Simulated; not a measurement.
# Bi2YIO4, r2SCAN: a self-consistent calculation at fixed positions

Program: an electronic-structure code (development build), plane waves with its own PAW datasets. The cell matches entry 1526549 of the Crystallography Open Database, at 1.008 times its volume per atom.

## Input

Lengths are in Å, energies in eV and positions fractional. Keys for the starting density, mixing and convergence are left out.

```yaml
crystal:
  lattice:
    - [3.90834, 0.0, 0.0]
    - [0.0, 3.90834, 0.0]
    - [0.0, 0.0, 9.578076]
  atoms:
    - { symbol: Bi, position: [0.5, 0.5, 0.7414] }
    - { symbol: Bi, position: [0.5, 0.5, 0.2586] }
    - { symbol: "Y", position: [0.0, 0.0, 0.0] }
    - { symbol: I, position: [0.0, 0.0, 0.5] }
    - { symbol: O, position: [0.5, 0.0, 0.858] }
    - { symbol: O, position: [0.0, 0.5, 0.858] }
    - { symbol: O, position: [0.5, 0.0, 0.142] }
    - { symbol: O, position: [0.0, 0.5, 0.142] }
kpoints:
  mp_grid: { grid: [5, 5, 2], shift: [0.5, 0.5, 0.0] }
magnetization:
  spin_polarized: false
scf:
  occupations: { method: cold, width: 0.0236 }
  lower_state_search: "off"
hamiltonian:
  pseudopotentials: { kind: paw }
  xc: r2scan
basis:
  ecutwfc: 500
```

## Result

- Free energy: -38490.5391 eV per cell, -4811.3174 eV per atom (its zero depends on the PAW datasets)
- Energy extrapolated to zero smearing: -38490.5391 eV per cell
- Valence electrons: 82
- k-points at the start of the run: 12
- Spin: not polarised

Electrons near each atom are the smooth valence density's integral over a sphere (radii in Å: Bi 1.40, Y 1.40, I 1.40, O 0.95). The spheres may overlap, only waves up to 11 Å⁻¹ are summed, and the values aren't ionic charges.

| Atom | Electrons |
|---|---|
| Bi 1 | 12.68 |
| Bi 2 | 12.68 |
| Y 3 | 8.87 |
| I 4 | 15.15 |
| O 5 | 5.73 |
| O 6 | 5.73 |
| O 7 | 5.73 |
| O 8 | 5.73 |

Long-wave Fourier components of the smooth valence density, as the integral over the cell of the density times exp(-iG·r), in electrons:

| h k l | d, Å | Re | Im |
|---|---|---|---|
| 0 0 1 | 9.578 | 7.20 | 0.00 |
| 0 0 2 | 4.789 | -5.36 | 0.00 |
| 0 1 0 | 3.908 | -0.52 | 0.00 |
| 1 0 0 | 3.908 | -0.52 | 0.00 |
| 0 1 1 | 3.619 | -4.23 | 0.00 |
| 0 1 -1 | 3.619 | -4.23 | 0.00 |
| 1 0 1 | 3.619 | -4.23 | 0.00 |
| 1 0 -1 | 3.619 | -4.23 | 0.00 |
| 0 0 3 | 3.193 | -19.2 | 0.00 |
| 0 1 2 | 3.028 | 31.3 | 0.00 |
| 0 1 -2 | 3.028 | 31.3 | 0.00 |
| 1 0 2 | 3.028 | 31.3 | 0.00 |
| 1 0 -2 | 3.028 | 31.3 | 0.00 |
| 1 1 0 | 2.764 | 11.2 | 0.00 |

This state isn't known to be the ground state.
